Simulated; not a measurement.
# Se8B2, r2SCAN: a self-consistent calculation at fixed positions

Program: an electronic-structure code (development build), plane waves with its own PAW datasets. The cell is a known structure type with other elements put in, then strained and with its atoms displaced. It was generated, and needn't be a real material.

## Input

Lengths are in Å, energies in eV and positions fractional. Keys for the starting density, mixing and convergence are left out.

```yaml
crystal:
  lattice:
    - [-2.845517, 0.078356, 6.358162]
    - [6.036055, -0.118019, -0.056829]
    - [1.479388, 6.036917, 3.173153]
  atoms:
    - { symbol: Se, position: [0.092913, 0.107163, 0.849888] }
    - { symbol: Se, position: [0.945463, 0.459287, 0.132128] }
    - { symbol: B, position: [0.719115, 0.804959, 0.043344] }
    - { symbol: B, position: [0.76858, 0.357572, 0.951891] }
    - { symbol: Se, position: [0.506878, 0.941355, 0.127222] }
    - { symbol: Se, position: [0.627331, 0.560973, 0.88352] }
    - { symbol: Se, position: [0.700623, 0.571668, 0.342483] }
    - { symbol: Se, position: [0.032064, 0.393867, 0.677364] }
    - { symbol: Se, position: [0.121026, 0.093176, 0.354969] }
    - { symbol: Se, position: [0.467296, 0.915314, 0.656043] }
kpoints:
  mp_grid: { grid: [3, 4, 3], shift: [0.0, 0.5, 0.0] }
magnetization:
  spin_polarized: false
scf:
  occupations: { method: fermi_dirac, width: 0.0357 }
  lower_state_search: "off"
hamiltonian:
  pseudopotentials: { kind: paw }
  xc: r2scan
basis:
  ecutwfc: 500
```

## Result

- Free energy: -44134.2811 eV per cell, -4413.4281 eV per atom (its zero depends on the PAW datasets)
- Energy extrapolated to zero smearing: -44134.2636 eV per cell
- Valence electrons: 134
- k-points at the start of the run: 18
- Spin: not polarised

Electrons near each atom are the smooth valence density's integral over a sphere (radii in Å: Se 1.40, B 1.15). The spheres may overlap, only waves up to 11 Å⁻¹ are summed, and the values aren't ionic charges.

| Atom | Electrons |
|---|---|
| Se 1 | 15.11 |
| Se 2 | 15.08 |
| B 3 | 2.91 |
| B 4 | 3.03 |
| Se 5 | 15.13 |
| Se 6 | 15.20 |
| Se 7 | 14.96 |
| Se 8 | 15.16 |
| Se 9 | 14.58 |
| Se 10 | 14.59 |

Long-wave Fourier components of the smooth valence density, as its integral over the cell times exp(-iG·r), in electrons:

| h k l | d, Å | Re | Im |
|---|---|---|---|
| 0 0 1 | 6.053 | 12.3 | 1.83 |
| 1 0 1 | 5.626 | 8.00 | 12.2 |
| 1 0 0 | 5.594 | 6.71 | 10.2 |
| 1 -1 0 | 5.408 | 1.12 | 2.51 |
| 0 1 0 | 5.057 | -2.74 | -4.66 |
| 0 1 1 | 4.936 | 0.27 | 3.03 |
| 1 -1 1 | 4.111 | -18.3 | -0.35 |
| 1 -1 -1 | 3.959 | 12.7 | -0.68 |
| 1 1 1 | 3.488 | 1.14 | 1.97 |
| 1 0 2 | 3.414 | -12.4 | 13.6 |
| 1 0 -1 | 3.392 | -12.9 | 9.74 |
| 2 -1 1 | 3.324 | -24.4 | -4.97 |
| 0 1 -1 | 3.302 | -9.99 | -0.24 |
| 2 -1 0 | 3.276 | 23.7 | 4.83 |

This state isn't known to be the ground state.
